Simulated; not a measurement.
# NaO2Rh, HSE06: a self-consistent calculation at fixed positions

Program: an electronic-structure code (development build), plane waves with its own PAW datasets. The cell is strained, with displaced atoms. It was generated, and needn't be a real material.

## Input

Lengths are in Å, energies in eV and positions fractional. Keys for the starting density, mixing and convergence are left out.

```yaml
crystal:
  lattice:
    - [2.974575, 0.051733, -0.066542]
    - [-1.442485, 2.669902, 0.069303]
    - [-0.141073, -1.727645, 5.036214]
  atoms:
    - { symbol: Na, position: [0.051367, 0.030734, 0.002075] }
    - { symbol: O, position: [0.244815, 0.489286, 0.695001] }
    - { symbol: O, position: [0.780363, 0.536275, 0.275592] }
    - { symbol: Rh, position: [0.500281, 0.035922, 0.484325], spin: 1.0 }
kpoints:
  mp_grid: { grid: [4, 4, 2], shift: [0, 0, 0] }
magnetization:
  spin_polarized: true
scf:
  occupations: { method: methfessel_paxton, width: 0.1146 }
hamiltonian:
  pseudopotentials: { kind: paw }
  xc: hse06
basis:
  ecutwfc: 420
```

## Result

The hybrid ran on the mesh above. Its free energy and density were then corrected to a 7×7×4 mesh, by adding the change that a PBE run showed between the two meshes.

- Free energy: -9025.5031 eV per cell, -2256.3758 eV per atom (its zero depends on the PAW datasets)
- Valence electrons: 38
- k-points at the start of the run: 20
- Spin: collinear, with every site's spin moment under 0.01 μB

Electrons near each atom are the smooth valence density's integral over a sphere (radii in Å: Na 1.40, O 0.95, Rh 1.40). The spheres may overlap, only waves up to 11 Å⁻¹ are summed, and the values aren't ionic charges.

| Atom | Electrons |
|---|---|
| Na 1 | 8.68 |
| O 2 | 5.74 |
| O 3 | 5.77 |
| Rh 4 | 16.73 |

Long-wave Fourier components of the smooth valence density, as the integral over the cell of the density times exp(-iG·r), in electrons:

| h k l | d, Å | Re | Im |
|---|---|---|---|
| 0 0 1 | 5.055 | -8.89 | -1.75 |
| 0 1 -1 | 2.639 | -1.95 | 1.73 |
| 1 0 0 | 2.590 | -2.49 | -2.03 |
| 0 1 0 | 2.561 | 7.18 | -2.63 |
| 1 -1 0 | 2.550 | -2.47 | -2.83 |
| 0 0 2 | 2.527 | 8.20 | 0.33 |
| 1 0 -1 | 2.514 | 7.17 | -1.45 |
| 1 -1 1 | 2.391 | 6.72 | 1.16 |
| 1 -1 -1 | 2.177 | 19.6 | -0.30 |
| 0 1 -2 | 2.167 | 18.5 | -5.66 |
| 1 0 1 | 2.141 | 18.8 | -1.05 |
| 0 1 1 | 2.043 | 0.75 | -0.19 |
| 1 0 -2 | 2.018 | 0.65 | -0.83 |
| 1 -1 2 | 1.909 | 1.87 | -2.87 |

This state isn't known to be the ground state.
